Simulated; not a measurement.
# NaBa2CrO6, PBEsol with spin-orbit coupling: a self-consistent calculation at fixed positions

Program: an electronic-structure code (development build), plane waves with its own PAW datasets. The cell is a known structure type with other elements put in, at an estimated volume. It was generated, and needn't be a real material.

## Input

Lengths are in Å, energies in eV and positions fractional. Keys for the starting density, mixing and convergence are left out.

```yaml
crystal:
  lattice:
    - [0.0, 4.117994, 4.117994]
    - [4.117994, 0.0, 4.117994]
    - [4.117994, 4.117994, 0.0]
  atoms:
    - { symbol: Na, position: [0.5, 0.5, 0.5] }
    - { symbol: Ba, position: [0.25, 0.25, 0.25] }
    - { symbol: Ba, position: [0.75, 0.75, 0.75] }
    - { symbol: Cr, position: [0.0, 0.0, 0.0] }
    - { symbol: O, position: [0.776, 0.224, 0.224] }
    - { symbol: O, position: [0.224, 0.776, 0.224] }
    - { symbol: O, position: [0.224, 0.776, 0.776] }
    - { symbol: O, position: [0.776, 0.224, 0.776] }
    - { symbol: O, position: [0.224, 0.224, 0.776] }
    - { symbol: O, position: [0.776, 0.776, 0.224] }
kpoints:
  mp_grid: { grid: [4, 4, 4], shift: [0.0, 0.0, 0.0] }
magnetization:
  noncollinear: true
  spin_orbit: true
scf:
  occupations: { method: fermi_dirac, width: 0.0298 }
hamiltonian:
  pseudopotentials: { kind: paw_fr }
  xc: pbesol
basis:
  ecutwfc: 420
```

## Result

- Free energy: -19930.3139 eV per cell, -1993.0314 eV per atom (its zero depends on the PAW datasets)
- Energy extrapolated to zero smearing: -19930.2976 eV per cell
- Valence electrons: 79
- k-points at the start of the run: 8
- Spin: spinor wavefunctions, with every site's spin moment under 0.01 μB

Electrons near each atom are the smooth valence density's integral over a sphere (radii in Å: Na 1.40, Ba 1.40, Cr 1.40, O 0.95). The spheres may overlap, only waves up to 11 Å⁻¹ are summed, and the values aren't ionic charges.

| Atom | Electrons |
|---|---|
| Na 1 | 8.67 |
| Ba 2 | 7.34 |
| Ba 3 | 7.34 |
| Cr 4 | 15.45 |
| O 5 | 5.58 |
| O 6 | 5.58 |
| O 7 | 5.58 |
| O 8 | 5.58 |
| O 9 | 5.58 |
| O 10 | 5.58 |

Long-wave Fourier components of the smooth valence density, as its integral over the cell times exp(-iG·r), in electrons:

| h k l | d, Å | Re | Im |
|---|---|---|---|
| 0 0 1 | 4.755 | 8.93 | 0.00 |
| 0 1 0 | 4.755 | 8.93 | 0.00 |
| 1 0 0 | 4.755 | 8.93 | 0.00 |
| 1 1 1 | 4.755 | 8.93 | 0.00 |
| 0 1 1 | 4.118 | 18.5 | 0.00 |
| 1 0 1 | 4.118 | 18.5 | 0.00 |
| 1 1 0 | 4.118 | 18.5 | 0.00 |
| 0 1 -1 | 2.912 | 14.2 | 0.00 |
| 1 0 -1 | 2.912 | 14.2 | 0.00 |
| 1 1 2 | 2.912 | 14.2 | 0.00 |
| 1 2 1 | 2.912 | 14.2 | 0.00 |
| 1 -1 0 | 2.912 | 14.2 | 0.00 |
| 2 1 1 | 2.912 | 14.2 | 0.00 |
| 0 1 2 | 2.483 | 0.69 | 0.00 |

A later search on this cell and these settings reached a state 3.1 meV per atom lower, so the state above isn't the ground state.
